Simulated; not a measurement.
# Zn2S4NiC2N2, PBE: a self-consistent calculation at fixed positions

Program: an electronic-structure code (development build), plane waves with its own PAW datasets. The cell is a stack of two films. It was generated, and needn't be a real material.

## Input

Lengths are in Å, energies in eV and positions fractional. Keys for the starting density, mixing and convergence are left out.

```yaml
crystal:
  lattice:
    - [3.772186, 0.021244, 0.032174]
    - [1.920915, 6.178695, 0.014071]
    - [0.076144, -0.002911, 9.045289]
  atoms:
    - { symbol: Zn, position: [0.947254, 0.691416, 0.153625] }
    - { symbol: Zn, position: [0.674011, 0.231902, 0.089223] }
    - { symbol: S, position: [0.803941, 0.982151, 0.289959] }
    - { symbol: S, position: [0.535997, 0.526552, 0.227515] }
    - { symbol: Ni, position: [0.40332, 0.807035, 0.884248], spin: 2.0 }
    - { symbol: C, position: [0.662333, 0.257764, 0.760834] }
    - { symbol: C, position: [0.280241, 0.051812, 0.440088] }
    - { symbol: "N", position: [0.551317, 0.484811, 0.78253] }
    - { symbol: "N", position: [0.227546, 0.152699, 0.975225] }
    - { symbol: S, position: [0.831743, 0.955864, 0.734722] }
    - { symbol: S, position: [0.106327, 0.381378, 0.468954] }
kpoints:
  mp_grid: { grid: [5, 3, 2], shift: [0.5, 0.0, 0.0] }
magnetization:
  spin_polarized: true
scf:
  occupations: { method: fermi_dirac, width: 0.0813 }
hamiltonian:
  pseudopotentials: { kind: paw }
  xc: pbe
basis:
  ecutwfc: 420
```

## Result

- Free energy: -17343.8888 eV per cell, -1576.7172 eV per atom (its zero depends on the PAW datasets)
- Energy extrapolated to zero smearing: -17343.8162 eV per cell
- Valence electrons: 84
- k-points at the start of the run: 16
- Spin: collinear
- Total spin moment of the cell: about 2.9 μB

Electrons near each atom are the smooth valence density's integral over a sphere (radii in Å: Zn 1.40, S 1.32, Ni 1.38, C 1.06, N 1.02). The spheres may overlap, only waves up to 11 Å⁻¹ are summed, and the values aren't ionic charges. The spin moments are the program's own, from other spheres that don't overlap.

| Atom | Electrons | Spin moment, μB |
|---|---|---|
| Zn 1 | 11.58 | 0.01 |
| Zn 2 | 11.39 | 0.03 |
| S 3 | 5.26 | 0.08 |
| S 4 | 5.40 | 0.04 |
| Ni 5 | 17.14 | 0.93 |
| C 6 | 3.77 | -0.03 |
| C 7 | 3.11 | 0.00 |
| N 8 | 4.73 | 0.10 |
| N 9 | 4.40 | 0.94 |
| S 10 | 5.23 | 0.10 |
| S 11 | 4.99 | 0.15 |

Long-wave Fourier components of the smooth valence density, as its integral over the cell times exp(-iG·r), in electrons:

| h k l | d, Å | Re | Im |
|---|---|---|---|
| 0 0 1 | 9.044 | 25.0 | -2.49 |
| 0 1 0 | 6.168 | 5.44 | 5.54 |
| 0 1 -1 | 5.098 | 7.29 | 1.87 |
| 0 1 1 | 5.094 | -1.37 | 13.9 |
| 0 0 2 | 4.522 | -5.72 | 4.18 |
| 0 1 -2 | 3.648 | 15.4 | -19.2 |
| 0 1 2 | 3.646 | -6.16 | -0.86 |
| 1 1 0 | 3.618 | 8.58 | -1.67 |
| 1 0 0 | 3.595 | -10.4 | 4.54 |
| 1 1 1 | 3.378 | 23.5 | 2.68 |
| 1 0 1 | 3.360 | -1.24 | -11.5 |
| 1 1 -1 | 3.341 | -7.42 | -10.0 |
| 1 0 -1 | 3.322 | -19.3 | 16.0 |
| 0 2 0 | 3.084 | -15.4 | 1.74 |

This state isn't known to be the ground state.
